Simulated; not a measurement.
# K2Br2, PBE: a self-consistent calculation at fixed positions

Program: an electronic-structure code (development build), plane waves with its own PAW datasets. The cell is strained, with displaced atoms. It was generated, and needn't be a real material.

## Input

Lengths are in Å, energies in eV and positions fractional. Keys for the starting density, mixing and convergence are left out.

```yaml
crystal:
  lattice:
    - [-3.238951, 6.495649, 3.228408]
    - [3.229969, -0.010211, 3.239849]
    - [3.289509, 3.307979, -0.069751]
  atoms:
    - { symbol: K, position: [0.003393, 0.06933, 0.991751] }
    - { symbol: K, position: [0.467144, 0.412793, 0.139511] }
    - { symbol: Br, position: [0.201603, 0.787358, 0.468278] }
    - { symbol: Br, position: [0.686709, 0.253078, 0.562048] }
kpoints:
  mp_grid: { grid: [3, 5, 5], shift: [0.5, 0.5, 0.0] }
magnetization:
  spin_polarized: false
scf:
  occupations: { method: fermi_dirac }
  lower_state_search: "off"
hamiltonian:
  pseudopotentials: { kind: paw }
  xc: pbe
basis:
  ecutwfc: 420
```

## Result

- Free energy: -8648.4657 eV per cell, -2162.1164 eV per atom (its zero depends on the PAW datasets)
- Energy extrapolated to zero smearing: -8648.4657 eV per cell
- Valence electrons: 32
- k-points at the start of the run: 38
- Spin: not polarised

Electrons near each atom are the smooth valence density's integral over a sphere (radii in Å: K 1.40, Br 1.40). The spheres may overlap, only waves up to 11 Å⁻¹ are summed, and the values aren't ionic charges.

| Atom | Electrons |
|---|---|
| K 1 | 7.86 |
| K 2 | 7.89 |
| Br 3 | 6.16 |
| Br 4 | 6.12 |

Long-wave Fourier components of the smooth valence density, as its integral over the cell times exp(-iG·r), in electrons:

| h k l | d, Å | Re | Im |
|---|---|---|---|
| 1 0 0 | 7.503 | -0.41 | -1.94 |
| 1 0 1 | 4.003 | -0.77 | 3.52 |
| 0 1 0 | 3.942 | 1.25 | -5.93 |
| 0 1 1 | 3.925 | 1.45 | -0.68 |
| 0 0 1 | 3.852 | 1.92 | -3.60 |
| 1 -1 0 | 3.760 | 3.89 | -3.37 |
| 2 0 0 | 3.752 | 5.27 | -3.12 |
| 1 1 1 | 3.745 | 3.43 | -4.14 |
| 2 0 1 | 3.280 | 15.8 | 1.45 |
| 1 1 0 | 3.271 | 15.4 | 2.81 |
| 1 -1 -1 | 3.261 | 15.3 | 8.26 |
| 1 0 -1 | 3.045 | 4.51 | -4.06 |
| 2 -1 0 | 2.979 | -0.42 | 2.56 |
| 2 1 1 | 2.971 | -0.90 | -2.74 |

This state isn't known to be the ground state.
